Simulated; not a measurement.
# Hg2Na2Pb2, a composed functional: a self-consistent calculation at fixed positions

Program: an electronic-structure code (development build), plane waves with its own PAW datasets. The cell is a known structure type with other elements put in, then strained and with its atoms displaced. It was generated, and needn't be a real material.

## Input

Lengths are in Å, energies in eV and positions fractional. Keys for the starting density, mixing and convergence are left out.

```yaml
crystal:
  lattice:
    - [4.635887, 0.046969, -0.017587]
    - [-2.277267, 4.131947, -0.024207]
    - [-0.026393, -0.057185, 7.180635]
  atoms:
    - { symbol: Hg, position: [0.347546, 0.640773, 0.252132] }
    - { symbol: Hg, position: [0.679519, 0.361711, 0.752891] }
    - { symbol: Na, position: [0.972895, 0.989689, 0.001408] }
    - { symbol: Na, position: [0.00878, 0.97464, 0.513453] }
    - { symbol: Pb, position: [0.267655, 0.627827, 0.747121] }
    - { symbol: Pb, position: [0.684096, 0.352527, 0.221496] }
kpoints:
  mp_grid: { grid: [5, 4, 3], shift: [0.0, 0.0, 0.5] }
magnetization:
  spin_polarized: false
scf:
  occupations: { method: fermi_dirac }
  lower_state_search: "off"
hamiltonian:
  pseudopotentials: { kind: paw }
  xc: { exchange: { pbe: 0.79, rpw86: 0.21 }, correlation: pbesol }
basis:
  ecutwfc: 420
```

## Result

- Free energy: -54552.3790 eV per cell, -9092.0632 eV per atom (its zero depends on the PAW datasets)
- Energy extrapolated to zero smearing: -54552.3351 eV per cell
- Valence electrons: 86
- k-points at the start of the run: 31
- Spin: not polarised

Electrons near each atom are the smooth valence density's integral over a sphere (radii in Å: Hg 1.40, Na 1.40, Pb 1.40). The spheres may overlap, only waves up to 11 Å⁻¹ are summed, and the values aren't ionic charges.

| Atom | Electrons |
|---|---|
| Hg 1 | 18.81 |
| Hg 2 | 18.88 |
| Na 3 | 8.36 |
| Na 4 | 8.33 |
| Pb 5 | 12.34 |
| Pb 6 | 12.27 |

Long-wave Fourier components of the smooth valence density, as its integral over the cell times exp(-iG·r), in electrons:

| h k l | d, Å | Re | Im |
|---|---|---|---|
| 0 0 1 | 7.180 | 2.09 | 0.82 |
| 0 1 0 | 4.154 | -17.7 | 1.04 |
| 1 0 0 | 4.082 | -5.72 | 1.39 |
| 1 -1 0 | 4.014 | -6.75 | -0.96 |
| 0 1 -1 | 3.621 | -9.28 | -1.85 |
| 0 0 2 | 3.590 | -31.5 | -3.86 |
| 0 1 1 | 3.571 | 7.68 | -2.93 |
| 1 0 -1 | 3.571 | 7.00 | -1.54 |
| 1 0 1 | 3.527 | -8.34 | 8.63 |
| 1 -1 1 | 3.506 | 11.7 | -2.50 |
| 1 -1 -1 | 3.502 | -12.9 | 3.21 |
| 0 1 -2 | 2.738 | 37.2 | 1.53 |
| 1 0 -2 | 2.715 | 25.5 | 1.23 |
| 0 1 2 | 2.695 | 33.8 | 1.41 |

This state isn't known to be the ground state.
